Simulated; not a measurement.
# CdNi3N, B3LYP: a self-consistent calculation at fixed positions

Program: an electronic-structure code (development build), plane waves with its own PAW datasets. The cell matches entry 1563188 of the Crystallography Open Database, at 0.991 times its volume per atom.

## Input

Lengths are in Å, energies in eV and positions fractional. Keys for the starting density, mixing and convergence are left out.

```yaml
crystal:
  lattice:
    - [3.836699, 0.0, 0.0]
    - [0.0, 3.836699, 0.0]
    - [0.0, 0.0, 3.836699]
  atoms:
    - { symbol: Cd, position: [0.0, 0.0, 0.0] }
    - { symbol: Ni, position: [0.0, 0.5, 0.5], spin: 2.0 }
    - { symbol: Ni, position: [0.5, 0.0, 0.5], spin: 2.0 }
    - { symbol: Ni, position: [0.5, 0.5, 0.0], spin: 2.0 }
    - { symbol: "N", position: [0.5, 0.5, 0.5] }
kpoints:
  mp_grid: { grid: [5, 5, 5], shift: [0, 0, 0] }
magnetization:
  spin_polarized: true
scf:
  occupations: { method: fermi_dirac, width: 0.0928 }
hamiltonian:
  pseudopotentials: { kind: paw }
  xc: b3lyp
basis:
  ecutwfc: 420
```

## Result

- Free energy: -26190.4783 eV per cell, -5238.0957 eV per atom (its zero depends on the PAW datasets)
- Energy extrapolated to zero smearing: -26190.4691 eV per cell
- Valence electrons: 79
- k-points at the start of the run: 10
- Spin: collinear
- Total spin moment of the cell: about 0.2 μB

Electrons near each atom are the smooth valence density's integral over a sphere (radii in Å: Cd 1.40, Ni 1.38, N 1.02). The spheres may overlap, only waves up to 11 Å⁻¹ are summed, and the values aren't ionic charges. The spin moments are the program's own, from other spheres that don't overlap.

| Atom | Electrons | Spin moment, μB |
|---|---|---|
| Cd 1 | 19.00 | 0.01 |
| Ni 2 | 18.22 | 0.04 |
| Ni 3 | 18.22 | 0.04 |
| Ni 4 | 18.22 | 0.04 |
| N 5 | 5.08 | 0.04 |

Long-wave Fourier components of the smooth valence density, as its integral over the cell times exp(-iG·r), in electrons:

| h k l | d, Å | Re | Im |
|---|---|---|---|
| 0 0 1 | 3.837 | -3.49 | 0.00 |
| 0 1 0 | 3.837 | -3.49 | 0.00 |
| 1 0 0 | 3.837 | -3.49 | 0.00 |
| 0 1 1 | 2.713 | 2.55 | 0.00 |
| 0 1 -1 | 2.713 | 2.55 | 0.00 |
| 1 0 1 | 2.713 | 2.55 | 0.00 |
| 1 0 -1 | 2.713 | 2.55 | 0.00 |
| 1 1 0 | 2.713 | 2.55 | 0.00 |
| 1 -1 0 | 2.713 | 2.55 | 0.00 |
| 1 1 1 | 2.215 | 42.2 | 0.00 |
| 1 1 -1 | 2.215 | 42.2 | 0.00 |
| 1 -1 1 | 2.215 | 42.2 | 0.00 |
| 1 -1 -1 | 2.215 | 42.2 | 0.00 |
| 0 0 2 | 1.918 | 41.2 | 0.00 |

This state isn't known to be the ground state.
